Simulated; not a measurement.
# SeRh, PBE: a self-consistent calculation at fixed positions

Program: an electronic-structure code (development build), plane waves with its own PAW datasets. The cell is a known structure type with other elements put in, at an estimated volume. It was generated, and needn't be a real material.

## Input

Lengths are in Å, energies in eV and positions fractional. Keys for the starting density, mixing and convergence are left out.

```yaml
crystal:
  lattice:
    - [0.0, 2.838355, 2.838355]
    - [2.838355, 0.0, 2.838355]
    - [2.838355, 2.838355, 0.0]
  atoms:
    - { symbol: Se, position: [0.0, 0.0, 0.0] }
    - { symbol: Rh, position: [0.25, 0.25, 0.25] }
kpoints:
  mp_grid: { grid: [6, 6, 6], shift: [0.0, 0.0, 0.0] }
magnetization:
  spin_polarized: false
scf:
  occupations: { method: fermi_dirac }
  lower_state_search: "off"
hamiltonian:
  pseudopotentials: { kind: paw }
  xc: pbe
basis:
  ecutwfc: 420
```

## Result

- Free energy: -11872.1474 eV per cell, -5936.0737 eV per atom (its zero depends on the PAW datasets)
- Energy extrapolated to zero smearing: -11872.1176 eV per cell
- Valence electrons: 33
- k-points at the start of the run: 16
- Spin: not polarised

Electrons near each atom are the smooth valence density's integral over a sphere (radii in Å: Se 1.40, Rh 1.40). The spheres may overlap, only waves up to 11 Å⁻¹ are summed, and the values aren't ionic charges.

| Atom | Electrons |
|---|---|
| Se 1 | 15.11 |
| Rh 2 | 16.24 |

Long-wave Fourier components of the smooth valence density, as its integral over the cell times exp(-iG·r), in electrons:

| h k l | d, Å | Re | Im |
|---|---|---|---|
| 0 1 0 | 3.277 | 11.4 | -11.4 |
| 1 0 0 | 3.277 | 11.4 | -11.4 |
| 0 0 1 | 3.277 | 11.4 | -11.4 |
| 1 1 1 | 3.277 | 11.4 | 11.4 |
| 0 1 1 | 2.838 | 0.23 | 0.00 |
| 1 0 1 | 2.838 | 0.23 | 0.00 |
| 1 1 0 | 2.838 | 0.23 | 0.00 |
| 0 1 -1 | 2.007 | 14.5 | 0.00 |
| 1 0 -1 | 2.007 | 14.5 | 0.00 |
| 1 1 2 | 2.007 | 14.5 | 0.00 |
| 1 2 1 | 2.007 | 14.5 | 0.00 |
| 1 -1 0 | 2.007 | 14.5 | 0.00 |
| 2 1 1 | 2.007 | 14.5 | 0.00 |
| 0 2 1 | 1.712 | 6.55 | 5.08 |

This state isn't known to be the ground state.
